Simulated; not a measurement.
# SiCH2, PBE: a self-consistent calculation at fixed positions

Program: an electronic-structure code (development build), plane waves with its own PAW datasets. The system is an isolated atom, molecule or cluster in a periodic box.

## Input

Lengths are in Å, energies in eV and positions fractional. Keys for the starting density, mixing and convergence are left out.

```yaml
crystal:
  lattice:
    - [11.844147, 0.0, 0.0]
    - [0.0, 9.765462, 0.0]
    - [0.0, 0.0, 8.602329]
  atoms:
    - { symbol: Si, position: [0.453660603, 0.47682718, 0.496115682] }
    - { symbol: C, position: [0.57708735, 0.526642111, 0.515449634] }
    - { symbol: H, position: [0.347634684, 0.421632515, 0.478642015] }
    - { symbol: H, position: [0.652365316, 0.578367485, 0.521357985] }
kpoints:
  mp_grid: { grid: [1, 1, 1], shift: [0.0, 0.0, 0.0] }
magnetization:
  spin_polarized: false
scf:
  occupations: { method: fixed }
  lower_state_search: "off"
hamiltonian:
  pseudopotentials: { kind: paw }
  xc: pbe
basis:
  ecutwfc: 420
```

## Result

- Free energy: -913.3019 eV per cell, -228.3255 eV per atom (its zero depends on the PAW datasets)
- Valence electrons: 10
- k-points at the start of the run: 1
- Spin: not polarised

Electrons near each atom are the smooth valence density's integral over a sphere (radii in Å: Si 1.40, C 1.06, H 0.66). The spheres may overlap, only waves up to 11 Å⁻¹ are summed, and the values aren't ionic charges.

| Atom | Electrons |
|---|---|
| Si 1 | 4.20 |
| C 2 | 4.08 |
| H 3 | 0.74 |
| H 4 | 0.92 |

Long-wave Fourier components of the smooth valence density, as its integral over the cell times exp(-iG·r), in electrons:

| h k l | d, Å | Re | Im |
|---|---|---|---|
| 1 0 0 | 11.844 | -8.15 | 0.94 |
| 0 1 0 | 9.765 | -8.92 | 0.18 |
| 0 0 1 | 8.602 | -8.96 | 0.31 |
| 1 1 0 | 7.535 | 6.26 | -1.10 |
| 1 -1 0 | 7.535 | 8.32 | -0.75 |
| 1 0 1 | 6.960 | 6.91 | -1.17 |
| 1 0 -1 | 6.960 | 7.64 | -0.64 |
| 0 1 1 | 6.455 | 7.85 | -0.48 |
| 0 1 -1 | 6.455 | 8.18 | 0.10 |
| 2 0 0 | 5.922 | 3.99 | -1.61 |
| 1 1 1 | 5.668 | -5.13 | 1.30 |
| 1 1 -1 | 5.668 | -6.01 | 0.83 |
| 1 -1 1 | 5.668 | -7.28 | 0.97 |
| 1 -1 -1 | 5.668 | -7.70 | 0.45 |

This state isn't known to be the ground state.
